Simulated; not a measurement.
# LiGa2Pt, a composed functional: a self-consistent calculation at fixed positions

Program: an electronic-structure code (development build), plane waves with its own PAW datasets. The cell is a known structure type with other elements put in, then strained and with its atoms displaced. It was generated, and needn't be a real material.

## Input

Lengths are in Å, energies in eV and positions fractional. Keys for the starting density, mixing and convergence are left out.

```yaml
crystal:
  lattice:
    - [0.020579, 3.036731, 3.006647]
    - [2.945076, 0.055574, 2.971652]
    - [2.983747, 3.040406, 0.016904]
  atoms:
    - { symbol: Li, position: [0.036425, 0.005678, 0.94636] }
    - { symbol: Ga, position: [0.300153, 0.262464, 0.225167] }
    - { symbol: Ga, position: [0.632314, 0.764432, 0.777072] }
    - { symbol: Pt, position: [0.468281, 0.502884, 0.461903] }
kpoints:
  mp_grid: { grid: [5, 5, 5], shift: [0.0, 0.0, 0.0] }
magnetization:
  spin_polarized: false
scf:
  occupations: { method: tetrahedron }
  lower_state_search: "off"
hamiltonian:
  pseudopotentials: { kind: paw }
  xc: { exchange: r2scan, correlation: pbe }
basis:
  ecutwfc: 500
```

## Result

- Free energy: -20320.3859 eV per cell, -5080.0965 eV per atom (its zero depends on the PAW datasets)
- Valence electrons: 47
- k-points at the start of the run: 63
- Spin: not polarised

Electrons near each atom are the smooth valence density's integral over a sphere (radii in Å: Li 1.40, Ga 1.40, Pt 1.40). The spheres may overlap, only waves up to 11 Å⁻¹ are summed, and the values aren't ionic charges.

| Atom | Electrons |
|---|---|
| Li 1 | 3.42 |
| Ga 2 | 12.61 |
| Ga 3 | 12.55 |
| Pt 4 | 17.43 |

Long-wave Fourier components of the smooth valence density, as its integral over the cell times exp(-iG·r), in electrons:

| h k l | d, Å | Re | Im |
|---|---|---|---|
| 1 1 1 | 3.478 | -2.41 | -4.11 |
| 0 0 1 | 3.453 | -6.85 | -2.27 |
| 1 0 0 | 3.446 | -19.6 | -5.00 |
| 0 1 0 | 3.393 | -9.99 | 0.13 |
| 1 0 1 | 3.010 | -4.90 | 1.38 |
| 1 1 0 | 2.980 | -3.12 | -0.56 |
| 0 1 1 | 2.954 | -5.47 | 4.59 |
| 2 1 1 | 2.136 | 15.9 | 6.86 |
| 1 1 2 | 2.130 | 21.0 | 6.52 |
| 1 0 -1 | 2.105 | 19.0 | 1.32 |
| 0 1 -1 | 2.100 | 22.1 | -3.39 |
| 1 2 1 | 2.091 | 21.1 | 3.21 |
| 1 -1 0 | 2.087 | 19.9 | 4.78 |
| 2 1 2 | 1.828 | -10.2 | -6.52 |

This state isn't known to be the ground state.
